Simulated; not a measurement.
# Bi2CO5, a composed functional: a self-consistent calculation at fixed positions

Program: an electronic-structure code (development build), plane waves with its own PAW datasets. The cell is disordered. It was generated, and needn't be a real material.

## Input

Lengths are in Å, energies in eV and positions fractional. Keys for the starting density, mixing and convergence are left out.

```yaml
crystal:
  lattice:
    - [4.898084, -0.32023, 0.148611]
    - [-0.48576, 4.976466, -0.253239]
    - [0.688982, -0.280046, 4.575646]
  atoms:
    - { symbol: Bi, position: [0.482683, 0.38182, 0.832779] }
    - { symbol: Bi, position: [0.845741, 0.047113, 0.122532] }
    - { symbol: C, position: [0.952558, 0.538805, 0.475175] }
    - { symbol: O, position: [0.702736, 0.846985, 0.625998] }
    - { symbol: O, position: [0.300069, 0.829347, 0.074198] }
    - { symbol: O, position: [0.372778, 0.680959, 0.457365] }
    - { symbol: O, position: [0.262126, 0.291378, 0.362357] }
    - { symbol: O, position: [0.110016, 0.947567, 0.529864] }
kpoints:
  mp_grid: { grid: [4, 4, 4], shift: [0.5, 0.5, 0.5] }
magnetization:
  spin_polarized: false
scf:
  occupations: { method: fermi_dirac }
  lower_state_search: "off"
hamiltonian:
  pseudopotentials: { kind: paw }
  xc: { exchange: rpw86, correlation: lda }
basis:
  ecutwfc: 420
```

## Result

- Free energy: -28303.9890 eV per cell, -3537.9986 eV per atom (its zero depends on the PAW datasets)
- Energy extrapolated to zero smearing: -28303.8998 eV per cell
- Valence electrons: 64
- k-points at the start of the run: 32
- Spin: not polarised

Electrons near each atom are the smooth valence density's integral over a sphere (radii in Å: Bi 1.40, C 1.06, O 0.95). The spheres may overlap, only waves up to 11 Å⁻¹ are summed, and the values aren't ionic charges.

| Atom | Electrons |
|---|---|
| Bi 1 | 12.54 |
| Bi 2 | 12.51 |
| C 3 | 3.14 |
| O 4 | 5.46 |
| O 5 | 5.42 |
| O 6 | 5.35 |
| O 7 | 5.46 |
| O 8 | 5.37 |

Long-wave Fourier components of the smooth valence density, as the integral over the cell of the density times exp(-iG·r), in electrons:

| h k l | d, Å | Re | Im |
|---|---|---|---|
| 0 1 0 | 4.916 | 6.47 | 0.44 |
| 1 0 0 | 4.778 | -4.99 | -3.69 |
| 0 0 1 | 4.537 | -2.36 | -1.62 |
| 1 -1 0 | 3.703 | 11.8 | 6.20 |
| 1 0 1 | 3.600 | -6.91 | -4.29 |
| 0 1 -1 | 3.509 | 3.84 | 1.06 |
| 1 1 0 | 3.204 | 12.6 | 7.67 |
| 1 -1 1 | 3.202 | 6.43 | 6.18 |
| 0 1 1 | 3.183 | 3.32 | -13.9 |
| 1 0 -1 | 3.048 | -0.13 | 14.3 |
| 1 1 1 | 2.677 | 5.59 | 3.29 |
| 1 -1 -1 | 2.622 | -10.2 | -4.82 |
| 1 1 -1 | 2.561 | 10.6 | 4.74 |
| 0 2 0 | 2.458 | 1.10 | 10.1 |

This state isn't known to be the ground state.
